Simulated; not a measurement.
# W2As2F8, r2SCAN: a self-consistent calculation at fixed positions

Program: an electronic-structure code (development build), plane waves with its own PAW datasets. The cell is a known structure type with other elements put in, then strained and with its atoms displaced. It was generated, and needn't be a real material.

## Input

Lengths are in Å, energies in eV and positions fractional. Keys for the starting density, mixing and convergence are left out.

```yaml
crystal:
  lattice:
    - [5.462006, -0.035948, 0.050686]
    - [-0.043587, 6.611848, 0.072262]
    - [0.045383, 0.062883, 5.591138]
  atoms:
    - { symbol: W, position: [0.003859, 0.157272, 0.26274] }
    - { symbol: W, position: [0.016666, 0.838894, 0.750064] }
    - { symbol: As, position: [0.522326, 0.332661, 0.771895] }
    - { symbol: As, position: [0.477073, 0.661426, 0.27253] }
    - { symbol: F, position: [0.232749, 0.384353, 0.585348] }
    - { symbol: F, position: [0.813212, 0.397342, 0.905392] }
    - { symbol: F, position: [0.766123, 0.588166, 0.419355] }
    - { symbol: F, position: [0.205685, 0.61409, 0.08024] }
    - { symbol: F, position: [0.253031, 0.220479, 0.089326] }
    - { symbol: F, position: [0.741241, 0.225015, 0.393407] }
    - { symbol: F, position: [0.752028, 0.75149, 0.924963] }
    - { symbol: F, position: [0.263062, 0.771045, 0.592941] }
kpoints:
  mp_grid: { grid: [4, 3, 3], shift: [0.0, 0.5, 0.5] }
magnetization:
  spin_polarized: false
scf:
  occupations: { method: cold, width: 0.0149 }
  lower_state_search: "off"
hamiltonian:
  pseudopotentials: { kind: paw }
  xc: r2scan
basis:
  ecutwfc: 500
```

## Result

- Free energy: -36986.7274 eV per cell, -3082.2273 eV per atom (its zero depends on the PAW datasets)
- Energy extrapolated to zero smearing: -36986.7272 eV per cell
- Valence electrons: 114
- k-points at the start of the run: 19
- Spin: not polarised

Electrons near each atom are the smooth valence density's integral over a sphere (radii in Å: W 1.40, As 1.40, F 0.96). The spheres may overlap, only waves up to 11 Å⁻¹ are summed, and the values aren't ionic charges.

| Atom | Electrons |
|---|---|
| W 1 | 13.54 |
| W 2 | 13.16 |
| As 3 | 14.09 |
| As 4 | 14.11 |
| F 5 | 6.70 |
| F 6 | 6.74 |
| F 7 | 6.72 |
| F 8 | 6.72 |
| F 9 | 6.90 |
| F 10 | 6.92 |
| F 11 | 6.79 |
| F 12 | 6.94 |

Long-wave Fourier components of the smooth valence density, as its integral over the cell times exp(-iG·r), in electrons:

| h k l | d, Å | Re | Im |
|---|---|---|---|
| 0 1 0 | 6.610 | -18.7 | -0.52 |
| 0 0 1 | 5.589 | -0.30 | -0.23 |
| 1 0 0 | 5.461 | 1.59 | -1.69 |
| 0 1 1 | 4.316 | -1.76 | -1.79 |
| 1 -1 0 | 4.238 | 14.7 | -2.08 |
| 0 1 -1 | 4.222 | 0.81 | -0.04 |
| 1 1 0 | 4.183 | 21.3 | -2.25 |
| 1 0 1 | 3.941 | 0.90 | 0.97 |
| 1 0 -1 | 3.872 | 3.47 | -0.06 |
| 1 1 1 | 3.394 | -36.3 | 2.30 |
| 1 -1 -1 | 3.378 | -26.4 | -2.28 |
| 1 -1 1 | 3.376 | 36.2 | -4.93 |
| 1 1 -1 | 3.305 | 17.9 | 3.26 |
| 0 2 0 | 3.305 | -32.2 | -2.29 |

This state isn't known to be the ground state.
